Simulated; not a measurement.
# O3B, PBE: a self-consistent calculation at fixed positions

Program: an electronic-structure code (development build), plane waves with its own PAW datasets. The system is an isolated atom, molecule or cluster in a periodic box.

## Input

Lengths are in Å, energies in eV and positions fractional. Keys for the starting density, mixing and convergence are left out.

```yaml
crystal:
  lattice:
    - [11.729241, 0.0, 0.0]
    - [0.0, 10.933677, 0.0]
    - [0.0, 0.0, 11.72225]
  atoms:
    - { symbol: O, position: [0.416479837, 0.556319285, 0.413833652] }
    - { symbol: O, position: [0.413587022, 0.443680715, 0.586166348] }
    - { symbol: O, position: [0.586412978, 0.543466769, 0.520732847] }
    - { symbol: B, position: [0.471019723, 0.508226798, 0.505163169] }
kpoints:
  mp_grid: { grid: [1, 1, 1], shift: [0.0, 0.0, 0.0] }
magnetization:
  spin_polarized: true
scf:
  occupations: { method: fermi_dirac }
hamiltonian:
  pseudopotentials: { kind: paw }
  xc: pbe
basis:
  ecutwfc: 420
```

## Result

- Free energy: -1851.9522 eV per cell, -462.9881 eV per atom (its zero depends on the PAW datasets)
- Energy extrapolated to zero smearing: -1851.9117 eV per cell
- Valence electrons: 21
- k-points at the start of the run: 1
- Spin: collinear
- Total spin moment of the cell: about 1.0 μB

Electrons near each atom are the smooth valence density's integral over a sphere (radii in Å: O 0.95, B 1.15). The spheres may overlap, only waves up to 11 Å⁻¹ are summed, and the values aren't ionic charges. The spin moments are the program's own, from other spheres that don't overlap.

| Atom | Electrons | Spin moment, μB |
|---|---|---|
| O 1 | 5.52 | 0.50 |
| O 2 | 5.53 | -0.47 |
| O 3 | 5.44 | 0.62 |
| B 4 | 5.29 | -0.01 |

Long-wave Fourier components of the smooth valence density, as its integral over the cell times exp(-iG·r), in electrons:

| h k l | d, Å | Re | Im |
|---|---|---|---|
| 1 0 0 | 11.729 | -17.8 | -3.47 |
| 0 0 1 | 11.722 | -18.6 | 0.86 |
| 0 1 0 | 10.934 | -19.4 | 1.74 |
| 1 0 1 | 8.291 | 15.5 | 1.84 |
| 1 0 -1 | 8.291 | 16.1 | 3.22 |
| 1 1 0 | 7.998 | 15.6 | 1.62 |
| 1 -1 0 | 7.998 | 17.3 | 4.58 |
| 0 1 1 | 7.995 | 19.1 | -2.49 |
| 0 1 -1 | 7.995 | 15.3 | -0.87 |
| 1 1 1 | 6.607 | -15.1 | -1.32 |
| 1 1 -1 | 6.607 | -12.5 | -0.31 |
| 1 -1 1 | 6.607 | -13.5 | -1.87 |
| 1 -1 -1 | 6.607 | -17.3 | -5.47 |
| 2 0 0 | 5.865 | 9.87 | 5.65 |

This state isn't known to be the ground state.
